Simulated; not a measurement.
# KMgF3, a composed functional: a self-consistent calculation at fixed positions

Program: an electronic-structure code (development build), plane waves with its own PAW datasets. The cell is a slab in vacuum. It was generated, and needn't be a real material.

## Input

Lengths are in Å, energies in eV and positions fractional. Keys for the starting density, mixing and convergence are left out.

```yaml
crystal:
  lattice:
    - [3.955176, 0.0, 0.0]
    - [0.096383, -5.557535, 0.0]
    - [0.0, 0.0, 14.941816]
  atoms:
    - { symbol: K, position: [0.508462, 0.630942, 0.05164] }
    - { symbol: Mg, position: [0.987333, 0.122156, 0.048176] }
    - { symbol: F, position: [0.002588, 0.373024, 0.142706] }
    - { symbol: F, position: [0.500445, 0.131811, 0.048473] }
    - { symbol: F, position: [0.013169, 0.860037, 0.14248] }
kpoints:
  mp_grid: { grid: [5, 3, 1], shift: [0.5, 0.5, 0.0] }
magnetization:
  spin_polarized: false
scf:
  occupations: { method: gaussian, width: 0.1639 }
  lower_state_search: "off"
hamiltonian:
  pseudopotentials: { kind: paw }
  xc:
    exchange: { pbe: { weight: 1.0, kappa: 1.154, mu: 0.1101 } }
    correlation: pbesol
basis:
  ecutwfc: 420
```

## Result

- Free energy: -5825.3187 eV per cell, -1165.0637 eV per atom (its zero depends on the PAW datasets)
- Energy extrapolated to zero smearing: -5825.3187 eV per cell
- Valence electrons: 40
- k-points at the start of the run: 8
- Spin: not polarised

Electrons near each atom are the smooth valence density's integral over a sphere (radii in Å: K 1.40, Mg 1.40, F 0.96). The spheres may overlap, only waves up to 11 Å⁻¹ are summed, and the values aren't ionic charges.

| Atom | Electrons |
|---|---|
| K 1 | 7.84 |
| Mg 2 | 9.48 |
| F 3 | 6.64 |
| F 4 | 6.70 |
| F 5 | 6.64 |

Long-wave Fourier components of the smooth valence density, as its integral over the cell times exp(-iG·r), in electrons:

| h k l | d, Å | Re | Im |
|---|---|---|---|
| 0 0 1 | 14.942 | 32.7 | -19.1 |
| 0 0 2 | 7.471 | 16.1 | -27.6 |
| 0 1 0 | 5.558 | 5.31 | -5.18 |
| 0 1 1 | 5.209 | 3.92 | -6.37 |
| 0 1 -1 | 5.209 | 6.49 | -3.76 |
| 0 0 3 | 4.981 | 1.12 | -23.4 |
| 0 1 2 | 4.459 | 2.17 | -7.34 |
| 0 1 -2 | 4.459 | 7.43 | -1.94 |
| 1 0 0 | 3.955 | 7.73 | 0.35 |
| 1 0 1 | 3.823 | 3.15 | -7.68 |
| 1 0 -1 | 3.823 | 3.51 | 8.74 |
| 0 0 4 | 3.736 | -4.60 | -13.7 |
| 0 1 3 | 3.709 | -0.04 | -7.85 |
| 0 1 -3 | 3.709 | 7.83 | 0.31 |

This state isn't known to be the ground state.
